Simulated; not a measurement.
# Yb2Bi2Au2, PBEsol: a self-consistent calculation at fixed positions

Program: an electronic-structure code (development build), plane waves with its own PAW datasets. The cell is strained, with displaced atoms. It was generated, and needn't be a real material.

## Input

Lengths are in Å, energies in eV and positions fractional. Keys for the starting density, mixing and convergence are left out.

```yaml
crystal:
  lattice:
    - [-3.41584, -0.003034, 3.493598]
    - [3.373259, 0.027732, 3.451017]
    - [0.030766, 6.864509, 0.024698]
  atoms:
    - { symbol: Yb, position: [0.040671, 0.494713, 0.252866] }
    - { symbol: Yb, position: [0.536855, 0.980942, 0.739105] }
    - { symbol: Bi, position: [0.004647, 0.050732, 0.492307] }
    - { symbol: Bi, position: [0.513579, 0.487236, 0.992789] }
    - { symbol: Au, position: [0.974551, 0.979734, 0.016592] }
    - { symbol: Au, position: [0.447672, 0.525666, 0.507479] }
kpoints:
  mp_grid: { grid: [4, 4, 3], shift: [0.5, 0.0, 0.5] }
magnetization:
  spin_polarized: false
scf:
  occupations: { method: fermi_dirac, width: 0.099 }
  lower_state_search: "off"
hamiltonian:
  pseudopotentials: { kind: paw }
  xc: pbesol
basis:
  ecutwfc: 420
```

## Result

- Free energy: -77852.2719 eV per cell, -12975.3787 eV per atom (its zero depends on the PAW datasets)
- Energy extrapolated to zero smearing: -77852.1341 eV per cell
- Valence electrons: 116
- k-points at the start of the run: 24
- Spin: not polarised

Electrons near each atom are the smooth valence density's integral over a sphere (radii in Å: Yb 1.40, Bi 1.40, Au 1.40). The spheres may overlap, only waves up to 11 Å⁻¹ are summed, and the values aren't ionic charges.

| Atom | Electrons |
|---|---|
| Yb 1 | 22.28 |
| Yb 2 | 22.19 |
| Bi 3 | 13.02 |
| Bi 4 | 12.95 |
| Au 5 | 17.79 |
| Au 6 | 17.85 |

Long-wave Fourier components of the smooth valence density, as its integral over the cell times exp(-iG·r), in electrons:

| h k l | d, Å | Re | Im |
|---|---|---|---|
| 0 0 1 | 6.864 | -1.97 | -1.08 |
| 1 0 0 | 4.885 | 0.58 | -2.41 |
| 0 1 0 | 4.824 | -0.59 | 1.75 |
| 1 0 -1 | 3.983 | 16.9 | 47.4 |
| 1 0 1 | 3.977 | -0.50 | -31.7 |
| 0 1 1 | 3.969 | 4.55 | 36.1 |
| 0 1 -1 | 3.926 | 10.4 | -32.5 |
| 1 1 0 | 3.472 | 8.20 | 8.70 |
| 0 0 2 | 3.432 | 8.49 | -4.01 |
| 1 -1 0 | 3.394 | 8.32 | 18.7 |
| 1 1 1 | 3.107 | 3.47 | 3.06 |
| 1 1 -1 | 3.089 | -0.38 | 4.84 |
| 1 -1 -1 | 3.054 | 3.92 | -8.95 |
| 1 -1 1 | 3.032 | 1.93 | -9.68 |

This state isn't known to be the ground state.
